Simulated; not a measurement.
# Na4Ag2Sb2, LDA: a self-consistent calculation at fixed positions

Program: an electronic-structure code (development build), plane waves with its own PAW datasets. The cell is strained, with displaced atoms. It was generated, and needn't be a real material.

## Input

Lengths are in Å, energies in eV and positions fractional. Keys for the starting density, mixing and convergence are left out.

```yaml
crystal:
  lattice:
    - [4.741697, 4.098688, -0.049688]
    - [4.629165, -3.966377, -0.062409]
    - [0.069645, -0.009292, -5.870677]
  atoms:
    - { symbol: Na, position: [0.649504, 0.993046, 0.748151] }
    - { symbol: Na, position: [0.355085, 0.051408, 0.220946] }
    - { symbol: Na, position: [0.996445, 0.667677, 0.266186] }
    - { symbol: Na, position: [0.0461, 0.34224, 0.706037] }
    - { symbol: Ag, position: [0.531886, 0.485591, 0.992618] }
    - { symbol: Ag, position: [0.51519, 0.510149, 0.520817] }
    - { symbol: Sb, position: [0.18855, 0.808656, 0.762261] }
    - { symbol: Sb, position: [0.796271, 0.173048, 0.291751] }
kpoints:
  mp_grid: { grid: [3, 3, 3], shift: [0.0, 0.5, 0.5] }
magnetization:
  spin_polarized: false
scf:
  occupations: { method: fermi_dirac }
  lower_state_search: "off"
hamiltonian:
  pseudopotentials: { kind: paw }
  xc: lda
basis:
  ecutwfc: 420
```

## Result

- Free energy: -33456.2170 eV per cell, -4182.0271 eV per atom (its zero depends on the PAW datasets)
- Energy extrapolated to zero smearing: -33456.2147 eV per cell
- Valence electrons: 104
- k-points at the start of the run: 14
- Spin: not polarised

Electrons near each atom are the smooth valence density's integral over a sphere (radii in Å: Na 1.40, Ag 1.40, Sb 1.40). The spheres may overlap, only waves up to 11 Å⁻¹ are summed, and the values aren't ionic charges.

| Atom | Electrons |
|---|---|
| Na 1 | 8.26 |
| Na 2 | 8.25 |
| Na 3 | 8.23 |
| Na 4 | 8.25 |
| Ag 5 | 17.96 |
| Ag 6 | 17.99 |
| Sb 7 | 13.09 |
| Sb 8 | 13.12 |

Long-wave Fourier components of the smooth valence density, as the integral over the cell of the density times exp(-iG·r), in electrons:

| h k l | d, Å | Re | Im |
|---|---|---|---|
| 1 0 0 | 6.197 | -19.0 | 3.45 |
| 0 1 0 | 6.027 | -15.9 | -1.78 |
| 0 0 1 | 5.869 | -3.88 | 3.28 |
| 1 1 0 | 4.683 | 34.0 | 1.59 |
| 1 0 1 | 4.289 | 7.19 | -4.65 |
| 0 1 1 | 4.244 | -8.90 | -1.83 |
| 1 0 -1 | 4.234 | -14.8 | -0.58 |
| 0 1 -1 | 4.167 | 11.8 | 5.13 |
| 1 -1 0 | 4.031 | 1.23 | -4.89 |
| 1 1 1 | 3.704 | 2.38 | 2.83 |
| 1 1 -1 | 3.619 | -3.91 | -2.72 |
| 1 -1 -1 | 3.329 | 12.5 | -9.96 |
| 1 -1 1 | 3.317 | -9.85 | -6.36 |
| 2 0 0 | 3.099 | 19.1 | -12.1 |

This state isn't known to be the ground state.
